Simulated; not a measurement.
# TeO2Cl2, r2SCAN: a self-consistent calculation at fixed positions

Program: an electronic-structure code (development build), plane waves with its own PAW datasets. The cell is a known structure type with other elements put in, then strained and with its atoms displaced. It was generated, and needn't be a real material.

## Input

Lengths are in Å, energies in eV and positions fractional. Keys for the starting density, mixing and convergence are left out.

```yaml
crystal:
  lattice:
    - [0.029693, 3.928616, 0.031235]
    - [3.84435, 0.029693, -0.017803]
    - [1.965187, 1.929739, -6.145971]
  atoms:
    - { symbol: Te, position: [0.966119, 0.005369, 0.008083] }
    - { symbol: O, position: [0.303785, 0.744498, 0.480222] }
    - { symbol: O, position: [0.748821, 0.220624, 0.500552] }
    - { symbol: Cl, position: [0.37301, 0.351972, 0.340369] }
    - { symbol: Cl, position: [0.646356, 0.671051, 0.676644] }
kpoints:
  mp_grid: { grid: [5, 5, 3], shift: [0.5, 0.5, 0.5] }
magnetization:
  spin_polarized: false
scf:
  occupations: { method: cold, width: 0.0629 }
  lower_state_search: "off"
hamiltonian:
  pseudopotentials: { kind: paw }
  xc: r2scan
basis:
  ecutwfc: 500
```

## Result

- Free energy: -10286.8333 eV per cell, -2057.3667 eV per atom (its zero depends on the PAW datasets)
- Energy extrapolated to zero smearing: -10286.8337 eV per cell
- Valence electrons: 42
- k-points at the start of the run: 38
- Spin: not polarised

Electrons near each atom are the smooth valence density's integral over a sphere (radii in Å: Te 1.40, O 0.95, Cl 1.28). The spheres may overlap, only waves up to 11 Å⁻¹ are summed, and the values aren't ionic charges.

| Atom | Electrons |
|---|---|
| Te 1 | 13.76 |
| O 2 | 5.39 |
| O 3 | 5.36 |
| Cl 4 | 6.03 |
| Cl 5 | 5.98 |

Long-wave Fourier components of the smooth valence density, as its integral over the cell times exp(-iG·r), in electrons:

| h k l | d, Å | Re | Im |
|---|---|---|---|
| 0 0 1 | 6.152 | -3.11 | -1.01 |
| 1 0 0 | 3.759 | 3.51 | 2.98 |
| 1 0 1 | 3.724 | 8.88 | 1.93 |
| 0 1 1 | 3.679 | 6.74 | -0.51 |
| 0 1 0 | 3.659 | 6.97 | 0.10 |
| 0 0 2 | 3.076 | 14.5 | 0.46 |
| 1 0 -1 | 2.860 | 16.4 | 1.86 |
| 0 1 2 | 2.818 | 14.2 | -2.27 |
| 1 0 2 | 2.814 | 14.3 | -0.02 |
| 0 1 -1 | 2.792 | 13.5 | 0.06 |
| 1 1 1 | 2.769 | 6.18 | 0.01 |
| 1 -1 0 | 2.726 | 6.15 | 4.33 |
| 1 1 0 | 2.529 | 13.7 | 1.16 |
| 1 1 2 | 2.520 | 12.2 | 1.87 |

This state isn't known to be the ground state.
